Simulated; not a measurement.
# Se6Ag2Ba2Pd2, r2SCAN: a self-consistent calculation at fixed positions

Program: an electronic-structure code (development build), plane waves with its own PAW datasets. The cell is a known structure type with other elements put in, at an estimated volume. It was generated, and needn't be a real material.

## Input

Lengths are in Å, energies in eV and positions fractional. Keys for the starting density, mixing and convergence are left out.

```yaml
crystal:
  lattice:
    - [4.065785, 0.0, 0.0]
    - [2.032892, -6.774377, 0.0]
    - [0.0, 0.0, -10.287053]
  atoms:
    - { symbol: Se, position: [0.36044, 0.27912, 0.94863] }
    - { symbol: Se, position: [0.63956, 0.72088, 0.44863] }
    - { symbol: Se, position: [0.63956, 0.72088, 0.05137] }
    - { symbol: Se, position: [0.36044, 0.27912, 0.55137] }
    - { symbol: Ag, position: [0.0, 0.0, 0.0] }
    - { symbol: Ag, position: [0.0, 0.0, 0.5] }
    - { symbol: Ba, position: [0.75136, 0.49728, 0.75] }
    - { symbol: Ba, position: [0.24864, 0.50272, 0.25] }
    - { symbol: Se, position: [0.07916, 0.84168, 0.75] }
    - { symbol: Se, position: [0.92084, 0.15832, 0.25] }
    - { symbol: Pd, position: [0.46505, 0.0699, 0.75] }
    - { symbol: Pd, position: [0.53495, 0.9301, 0.25] }
kpoints:
  mp_grid: { grid: [5, 3, 2], shift: [0.5, 0.5, 0.0] }
magnetization:
  spin_polarized: false
scf:
  occupations: { method: fermi_dirac }
  lower_state_search: "off"
hamiltonian:
  pseudopotentials: { kind: paw }
  xc: r2scan
basis:
  ecutwfc: 500
```

## Result

- Free energy: -73985.4075 eV per cell, -6165.4506 eV per atom (its zero depends on the PAW datasets)
- Energy extrapolated to zero smearing: -73985.2054 eV per cell
- Valence electrons: 190
- k-points at the start of the run: 16
- Spin: not polarised

Electrons near each atom are the smooth valence density's integral over a sphere (radii in Å: Se 1.40, Ag 1.40, Ba 1.40, Pd 1.40). The spheres may overlap, only waves up to 11 Å⁻¹ are summed, and the values aren't ionic charges.

| Atom | Electrons |
|---|---|
| Se 1 | 15.03 |
| Se 2 | 15.03 |
| Se 3 | 15.03 |
| Se 4 | 15.03 |
| Ag 5 | 17.91 |
| Ag 6 | 17.91 |
| Ba 7 | 7.41 |
| Ba 8 | 7.41 |
| Se 9 | 15.10 |
| Se 10 | 15.10 |
| Pd 11 | 17.32 |
| Pd 12 | 17.32 |

Long-wave Fourier components of the smooth valence density, as its integral over the cell times exp(-iG·r), in electrons:

| h k l | d, Å | Re | Im |
|---|---|---|---|
| 0 1 0 | 6.774 | 54.1 | 0.00 |
| 0 1 1 | 5.658 | 7.60 | 0.00 |
| 0 1 -1 | 5.658 | -7.60 | 0.00 |
| 0 0 2 | 5.144 | 5.50 | 0.00 |
| 0 1 2 | 4.096 | -6.17 | 0.00 |
| 0 1 -2 | 4.096 | -6.17 | 0.00 |
| 1 0 0 | 3.894 | -7.38 | 0.00 |
| 1 1 0 | 3.894 | -7.38 | 0.00 |
| 1 0 1 | 3.642 | 20.1 | 0.00 |
| 1 0 -1 | 3.642 | -20.1 | 0.00 |
| 1 1 1 | 3.642 | -20.1 | 0.00 |
| 1 1 -1 | 3.642 | 20.1 | 0.00 |
| 0 2 0 | 3.387 | -1.61 | 0.00 |
| 0 2 1 | 3.217 | -7.41 | 0.00 |

This state isn't known to be the ground state.
